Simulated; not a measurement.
# Sc2Pt2, r2SCAN: a self-consistent calculation at fixed positions

Program: an electronic-structure code (development build), plane waves with its own PAW datasets. The cell is strained, with displaced atoms. It was generated, and needn't be a real material.

## Input

Lengths are in Å, energies in eV and positions fractional. Keys for the starting density, mixing and convergence are left out.

```yaml
crystal:
  lattice:
    - [6.405914, -0.085654, -0.089826]
    - [-0.042827, 3.187605, -0.032759]
    - [-0.044913, -0.032759, 3.19124]
  atoms:
    - { symbol: Sc, position: [0.231387, 0.510714, 0.427331] }
    - { symbol: Sc, position: [0.741143, 0.521095, 0.543565] }
    - { symbol: Pt, position: [0.050544, 0.010925, 0.984181] }
    - { symbol: Pt, position: [0.491766, 0.028736, 0.069617] }
kpoints:
  mp_grid: { grid: [3, 6, 6], shift: [0.5, 0.5, 0.0] }
magnetization:
  spin_polarized: false
scf:
  occupations: { method: fermi_dirac }
  lower_state_search: "off"
hamiltonian:
  pseudopotentials: { kind: paw }
  xc: r2scan
basis:
  ecutwfc: 500
```

## Result

- Free energy: -29358.6122 eV per cell, -7339.6530 eV per atom (its zero depends on the PAW datasets)
- Energy extrapolated to zero smearing: -29358.5679 eV per cell
- Valence electrons: 58
- k-points at the start of the run: 54
- Spin: not polarised

Electrons near each atom are the smooth valence density's integral over a sphere (radii in Å: Sc 1.40, Pt 1.40). The spheres may overlap, only waves up to 11 Å⁻¹ are summed, and the values aren't ionic charges.

| Atom | Electrons |
|---|---|
| Sc 1 | 10.27 |
| Sc 2 | 9.66 |
| Pt 3 | 17.38 |
| Pt 4 | 17.24 |

Long-wave Fourier components of the smooth valence density, as its integral over the cell times exp(-iG·r), in electrons:

| h k l | d, Å | Re | Im |
|---|---|---|---|
| 1 0 0 | 6.402 | -0.21 | -5.82 |
| 2 0 0 | 3.201 | 7.67 | -8.05 |
| 0 0 1 | 3.190 | 9.54 | -4.97 |
| 0 1 0 | 3.186 | 9.65 | -1.55 |
| 1 0 -1 | 2.888 | 4.39 | -9.18 |
| 1 -1 0 | 2.884 | -0.03 | -4.93 |
| 1 0 1 | 2.823 | -3.97 | 0.92 |
| 1 1 0 | 2.822 | -1.41 | -2.44 |
| 2 0 -1 | 2.292 | 21.9 | -0.48 |
| 2 -1 0 | 2.290 | 23.5 | 0.56 |
| 0 1 -1 | 2.278 | 24.2 | -1.03 |
| 0 1 1 | 2.231 | 22.4 | -4.26 |
| 2 1 0 | 2.228 | 22.6 | -4.84 |
| 2 0 1 | 2.228 | 21.9 | -4.15 |

This state isn't known to be the ground state.
